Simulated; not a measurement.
# Lu2Al4, PBE with spin-orbit coupling: a self-consistent calculation at fixed positions

Program: an electronic-structure code (development build), plane waves with its own PAW datasets. The cell is a known structure type with other elements put in, then strained and with its atoms displaced. It was generated, and needn't be a real material.

## Input

Lengths are in Å, energies in eV and positions fractional. Keys for the starting density, mixing and convergence are left out.

```yaml
crystal:
  lattice:
    - [0.029261, 4.131222, 4.149068]
    - [4.198711, -0.005443, 4.183772]
    - [4.177645, 4.14486, 0.015623]
  atoms:
    - { symbol: Lu, position: [0.992764, 0.971704, 0.023862] }
    - { symbol: Lu, position: [0.271739, 0.250049, 0.23906] }
    - { symbol: Al, position: [0.608607, 0.63942, 0.661353] }
    - { symbol: Al, position: [0.101578, 0.637204, 0.63254] }
    - { symbol: Al, position: [0.584034, 0.655315, 0.155763] }
    - { symbol: Al, position: [0.654558, 0.113715, 0.610716] }
kpoints:
  mp_grid: { grid: [4, 4, 4], shift: [0.5, 0.0, 0.0] }
magnetization:
  noncollinear: true
  spin_orbit: true
scf:
  occupations: { method: fermi_dirac, width: 0.1282 }
hamiltonian:
  pseudopotentials: { kind: paw_fr }
  xc: pbe
basis:
  ecutwfc: 420
```

## Result

- Free energy: -31650.6950 eV per cell, -5275.1158 eV per atom (its zero depends on the PAW datasets)
- Energy extrapolated to zero smearing: -31650.5916 eV per cell
- Valence electrons: 62
- k-points at the start of the run: 32
- Spin: spinor wavefunctions, with every site's spin moment under 0.01 μB

Electrons near each atom are the smooth valence density's integral over a sphere (radii in Å: Lu 1.40, Al 1.40). The spheres may overlap, only waves up to 11 Å⁻¹ are summed, and the values aren't ionic charges.

| Atom | Electrons |
|---|---|
| Lu 1 | 22.72 |
| Lu 2 | 22.71 |
| Al 3 | 1.91 |
| Al 4 | 1.91 |
| Al 5 | 1.91 |
| Al 6 | 1.90 |

Long-wave Fourier components of the smooth valence density, as its integral over the cell times exp(-iG·r), in electrons:

| h k l | d, Å | Re | Im |
|---|---|---|---|
| 0 1 0 | 4.824 | 19.0 | -14.5 |
| 1 1 1 | 4.816 | 20.2 | 20.1 |
| 0 0 1 | 4.792 | 20.0 | -21.9 |
| 1 0 0 | 4.771 | 15.8 | -17.6 |
| 0 1 1 | 4.173 | -0.26 | -0.85 |
| 1 1 0 | 4.158 | -0.14 | 7.19 |
| 1 0 1 | 4.141 | -0.58 | -0.74 |
| 1 2 1 | 2.964 | 33.3 | 3.02 |
| 1 1 2 | 2.942 | 33.8 | -0.88 |
| 0 1 -1 | 2.941 | 32.8 | 4.33 |
| 1 -1 0 | 2.936 | 33.4 | -4.23 |
| 1 0 -1 | 2.928 | 33.0 | -0.46 |
| 2 1 1 | 2.927 | 33.2 | -1.50 |
| 1 2 2 | 2.523 | 15.3 | -14.0 |

This state isn't known to be the ground state.
